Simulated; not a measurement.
# Ge4Zr2, PBE: a self-consistent calculation at fixed positions

Program: an electronic-structure code (development build), plane waves with its own PAW datasets. The cell is a slab in vacuum. It was generated, and needn't be a real material.

## Input

Lengths are in Å, energies in eV and positions fractional. Keys for the starting density, mixing and convergence are left out.

```yaml
crystal:
  lattice:
    - [3.79887, 0.0, 0.0]
    - [0.068842, 3.808533, 0.0]
    - [0.0, 0.0, 22.29649249]
  atoms:
    - { symbol: Ge, position: [0.797109, 0.15768, 0.61877412] }
    - { symbol: Ge, position: [0.264792, 0.668996, 0.6150282] }
    - { symbol: Zr, position: [0.744528, 0.169155, 0.38122588] }
    - { symbol: Zr, position: [0.223953, 0.142516, 0.53048876] }
    - { symbol: Ge, position: [0.728513, 0.67635, 0.496249] }
    - { symbol: Ge, position: [0.27422, 0.677106, 0.41701469] }
kpoints:
  mp_grid: { grid: [5, 5, 1], shift: [0.0, 0.5, 0.0] }
magnetization:
  spin_polarized: false
scf:
  occupations: { method: fermi_dirac }
  lower_state_search: "off"
hamiltonian:
  pseudopotentials: { kind: paw }
  xc: pbe
efield:
  axis: 3
  dipole_correction: true
  amplitude: -0.273
basis:
  ecutwfc: 420
```

## Result

- Free energy: -25547.2219 eV per cell, -4257.8703 eV per atom (its zero depends on the PAW datasets)
- Energy extrapolated to zero smearing: -25547.1453 eV per cell
- Valence electrons: 80
- k-points at the start of the run: 13
- Spin: not polarised

Electrons near each atom are the smooth valence density's integral over a sphere (radii in Å: Ge 1.40, Zr 1.40). The spheres may overlap, only waves up to 11 Å⁻¹ are summed, and the values aren't ionic charges.

| Atom | Electrons |
|---|---|
| Ge 1 | 13.01 |
| Ge 2 | 13.04 |
| Zr 3 | 9.93 |
| Zr 4 | 10.30 |
| Ge 5 | 13.14 |
| Ge 6 | 13.16 |

Long-wave Fourier components of the smooth valence density, as its integral over the cell times exp(-iG·r), in electrons:

| h k l | d, Å | Re | Im |
|---|---|---|---|
| 0 0 1 | 22.297 | -66.8 | 5.66 |
| 0 0 2 | 11.148 | 34.5 | -7.58 |
| 0 0 3 | 7.432 | -0.08 | 4.39 |
| 0 0 4 | 5.574 | -20.4 | 1.93 |
| 0 0 5 | 4.459 | 20.6 | -7.30 |
| 0 1 0 | 3.808 | -0.73 | 7.67 |
| 1 0 0 | 3.798 | 0.02 | -0.54 |
| 0 1 1 | 3.754 | 3.22 | -6.60 |
| 0 1 -1 | 3.754 | -0.46 | -9.74 |
| 1 0 1 | 3.744 | 1.53 | 3.65 |
| 1 0 -1 | 3.744 | -0.93 | -1.86 |
| 0 0 6 | 3.716 | -5.51 | 7.97 |
| 0 1 2 | 3.604 | -7.14 | 5.71 |
| 0 1 -2 | 3.604 | 1.59 | 12.2 |

This state isn't known to be the ground state.
